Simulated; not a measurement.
# Br12Ni4, a composed functional: a self-consistent calculation at fixed positions

Program: an electronic-structure code (development build), plane waves with its own PAW datasets. The cell is a known structure type with other elements put in, then strained and with its atoms displaced. It was generated, and needn't be a real material.

## Input

Lengths are in Å, energies in eV and positions fractional. Keys for the starting density, mixing and convergence are left out.

```yaml
crystal:
  lattice:
    - [-3.890829, 4.967955, 0.022544]
    - [3.525501, -0.210974, 10.483573]
    - [3.633693, 4.785784, -0.135523]
  atoms:
    - { symbol: Br, position: [0.250361, 0.067009, 0.458859] }
    - { symbol: Br, position: [0.790728, 0.075847, 0.986795] }
    - { symbol: Br, position: [0.992018, 0.432925, 0.768227] }
    - { symbol: Br, position: [0.453121, 0.419069, 0.283931] }
    - { symbol: Br, position: [0.724438, 0.919409, 0.566426] }
    - { symbol: Br, position: [0.20706, 0.933784, 0.04673] }
    - { symbol: Br, position: [0.014501, 0.57251, 0.174938] }
    - { symbol: Br, position: [0.576084, 0.586529, 0.709956] }
    - { symbol: Ni, position: [0.048705, 0.08592, 0.238876] }
    - { symbol: Ni, position: [0.207414, 0.424058, 0.040625] }
    - { symbol: Ni, position: [0.929389, 0.923962, 0.808832] }
    - { symbol: Ni, position: [0.823902, 0.577824, 0.959317] }
    - { symbol: Br, position: [0.36651, 0.24671, 0.911033] }
    - { symbol: Br, position: [0.893434, 0.261494, 0.366528] }
    - { symbol: Br, position: [0.623964, 0.758002, 0.106337] }
    - { symbol: Br, position: [0.11116, 0.748428, 0.671396] }
kpoints:
  mp_grid: { grid: [3, 2, 3], shift: [0.5, 0.5, 0.0] }
magnetization:
  spin_polarized: false
scf:
  occupations: { method: cold, width: 0.1117 }
  lower_state_search: "off"
hamiltonian:
  pseudopotentials: { kind: paw }
  xc: { exchange: r2scan, correlation: pbe }
basis:
  ecutwfc: 500
```

## Result

- Free energy: -56891.4734 eV per cell, -3555.7171 eV per atom (its zero depends on the PAW datasets)
- Energy extrapolated to zero smearing: -56891.4621 eV per cell
- Valence electrons: 156
- k-points at the start of the run: 9
- Spin: not polarised

Electrons near each atom are the smooth valence density's integral over a sphere (radii in Å: Br 1.40, Ni 1.38). The spheres may overlap, only waves up to 11 Å⁻¹ are summed, and the values aren't ionic charges.

| Atom | Electrons |
|---|---|
| Br 1 | 6.32 |
| Br 2 | 6.12 |
| Br 3 | 6.12 |
| Br 4 | 6.06 |
| Br 5 | 6.19 |
| Br 6 | 6.08 |
| Br 7 | 6.51 |
| Br 8 | 6.05 |
| Ni 9 | 17.80 |
| Ni 10 | 17.50 |
| Ni 11 | 17.70 |
| Ni 12 | 17.99 |
| Br 13 | 6.07 |
| Br 14 | 6.08 |
| Br 15 | 6.05 |
| Br 16 | 6.08 |

Long-wave Fourier components of the smooth valence density, as its integral over the cell times exp(-iG·r), in electrons:

| h k l | d, Å | Re | Im |
|---|---|---|---|
| 0 1 0 | 10.553 | -0.21 | -0.22 |
| 1 0 0 | 5.894 | 45.9 | 1.30 |
| 1 -1 0 | 5.830 | 39.4 | 2.44 |
| 0 0 1 | 5.670 | 42.3 | -0.56 |
| 0 1 1 | 5.530 | -44.7 | 1.86 |
| 0 2 0 | 5.277 | 38.8 | -0.57 |
| 1 0 1 | 4.871 | -3.34 | 0.39 |
| 1 1 0 | 4.657 | -6.12 | 1.73 |
| 0 1 -1 | 4.590 | 1.70 | 3.91 |
| 1 -2 0 | 4.563 | 8.01 | 4.98 |
| 1 -1 1 | 4.465 | 21.7 | -2.95 |
| 1 1 1 | 4.382 | -40.1 | 4.97 |
| 0 2 1 | 4.374 | 1.57 | 1.93 |
| 1 -1 -1 | 3.756 | -2.65 | 0.81 |

This state isn't known to be the ground state.
